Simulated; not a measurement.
# Hg2O6Al2, PBEsol: a self-consistent calculation at fixed positions

Program: an electronic-structure code (development build), plane waves with its own PAW datasets. The cell is a known structure type with other elements put in, then strained and with its atoms displaced. It was generated, and needn't be a real material.

## Input

Lengths are in Å, energies in eV and positions fractional. Keys for the starting density, mixing and convergence are left out.

```yaml
crystal:
  lattice:
    - [2.570231, 1.337527, 4.072731]
    - [-2.539521, 1.325025, 4.05828]
    - [0.004528, -3.075589, 4.212193]
  atoms:
    - { symbol: Hg, position: [0.244695, 0.259596, 0.216663] }
    - { symbol: Hg, position: [0.764135, 0.741354, 0.748001] }
    - { symbol: O, position: [0.797457, 0.690088, 0.243963] }
    - { symbol: O, position: [0.213663, 0.806143, 0.721256] }
    - { symbol: O, position: [0.67041, 0.269233, 0.812555] }
    - { symbol: O, position: [0.214889, 0.283641, 0.756509] }
    - { symbol: O, position: [0.742563, 0.194306, 0.278695] }
    - { symbol: O, position: [0.301486, 0.749089, 0.196629] }
    - { symbol: Al, position: [0.983647, 0.016789, 0.991489] }
    - { symbol: Al, position: [0.498198, 0.531713, 0.487223] }
kpoints:
  mp_grid: { grid: [4, 5, 4], shift: [0.0, 0.5, 0.5] }
magnetization:
  spin_polarized: false
scf:
  occupations: { method: fermi_dirac }
  lower_state_search: "off"
hamiltonian:
  pseudopotentials: { kind: paw }
  xc: pbesol
total_charge: 1
basis:
  ecutwfc: 420
```

## Result

- Free energy: -31759.7100 eV per cell, -3175.9710 eV per atom (its zero depends on the PAW datasets)
- Energy extrapolated to zero smearing: -31759.5515 eV per cell
- Valence electrons: 81
- k-points at the start of the run: 40
- Spin: not polarised

Electrons near each atom are the smooth valence density's integral over a sphere (radii in Å: Hg 1.40, O 0.95, Al 1.40). The spheres may overlap, only waves up to 11 Å⁻¹ are summed, and the values aren't ionic charges.

| Atom | Electrons |
|---|---|
| Hg 1 | 18.49 |
| Hg 2 | 18.41 |
| O 3 | 5.78 |
| O 4 | 5.67 |
| O 5 | 5.69 |
| O 6 | 5.68 |
| O 7 | 5.63 |
| O 8 | 5.63 |
| Al 9 | 5.44 |
| Al 10 | 4.98 |

Long-wave Fourier components of the smooth valence density, as its integral over the cell times exp(-iG·r), in electrons:

| h k l | d, Å | Re | Im |
|---|---|---|---|
| 0 0 1 | 4.234 | 5.26 | 0.18 |
| 1 0 0 | 4.130 | 1.34 | -0.25 |
| 1 1 1 | 4.107 | -2.84 | 0.04 |
| 0 1 0 | 4.101 | -1.78 | -0.06 |
| 1 0 1 | 3.653 | -17.0 | -1.77 |
| 0 1 1 | 3.646 | -18.0 | -3.23 |
| 1 1 0 | 3.473 | -17.4 | 1.78 |
| 1 1 2 | 2.607 | 14.2 | 3.55 |
| 1 -1 0 | 2.555 | 14.5 | -3.25 |
| 1 0 -1 | 2.549 | 11.9 | -3.09 |
| 0 1 -1 | 2.538 | 13.0 | -2.96 |
| 2 1 1 | 2.496 | 13.7 | 2.49 |
| 1 2 1 | 2.481 | 14.6 | -0.75 |
| 0 1 2 | 2.222 | 4.89 | -0.94 |

This state isn't known to be the ground state.
